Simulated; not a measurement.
# I3CsGe, a composed functional: a self-consistent calculation at fixed positions

Program: an electronic-structure code (development build), plane waves with its own PAW datasets. The cell is a slab in vacuum. It was generated, and needn't be a real material.

## Input

Lengths are in Å, energies in eV and positions fractional. Keys for the starting density, mixing and convergence are left out.

```yaml
crystal:
  lattice:
    - [5.97797, 0.0, 0.0]
    - [0.475147, 8.583044, 0.0]
    - [0.0, 0.0, 11.604569]
  atoms:
    - { symbol: I, position: [0.009172, 0.610682, 0.094679] }
    - { symbol: I, position: [0.472558, 0.364949, 0.316162] }
    - { symbol: I, position: [0.544132, 0.838784, 0.297409] }
    - { symbol: Cs, position: [0.004688, 0.141362, 0.087959] }
    - { symbol: Ge, position: [0.528082, 0.697034, 0.111525] }
kpoints:
  mp_grid: { grid: [3, 2, 1], shift: [0.0, 0.5, 0.0] }
magnetization:
  spin_polarized: false
scf:
  occupations: { method: fermi_dirac }
  lower_state_search: "off"
hamiltonian:
  pseudopotentials: { kind: paw }
  xc: { exchange: r2scan, correlation: pbesol }
basis:
  ecutwfc: 500
```

## Result

- Free energy: -32620.1420 eV per cell, -6524.0284 eV per atom (its zero depends on the PAW datasets)
- Energy extrapolated to zero smearing: -32620.1413 eV per cell
- Valence electrons: 74
- k-points at the start of the run: 3
- Spin: not polarised

Electrons near each atom are the smooth valence density's integral over a sphere (radii in Å: I 1.40, Cs 1.40, Ge 1.40). The spheres may overlap, only waves up to 11 Å⁻¹ are summed, and the values aren't ionic charges.

| Atom | Electrons |
|---|---|
| I 1 | 15.07 |
| I 2 | 15.05 |
| I 3 | 15.13 |
| Cs 4 | 6.67 |
| Ge 5 | 12.51 |

Long-wave Fourier components of the smooth valence density, as its integral over the cell times exp(-iG·r), in electrons:

| h k l | d, Å | Re | Im |
|---|---|---|---|
| 0 0 1 | 11.605 | 19.1 | -52.9 |
| 0 1 0 | 8.583 | -14.2 | 18.2 |
| 0 1 1 | 6.901 | 4.56 | 22.3 |
| 0 1 -1 | 6.901 | -19.5 | 5.18 |
| 1 0 0 | 5.969 | -19.6 | 2.57 |
| 0 0 2 | 5.802 | -11.7 | -12.3 |
| 1 0 1 | 5.308 | 19.7 | 23.0 |
| 1 0 -1 | 5.308 | 15.2 | -21.7 |
| 1 1 0 | 5.032 | -7.79 | -3.96 |
| 0 1 2 | 4.807 | 13.2 | 8.26 |
| 0 1 -2 | 4.807 | -19.1 | -6.88 |
| 1 -1 0 | 4.778 | 5.17 | 10.5 |
| 1 1 1 | 4.617 | -6.34 | -1.02 |
| 1 1 -1 | 4.617 | -1.53 | -12.4 |

This state isn't known to be the ground state.
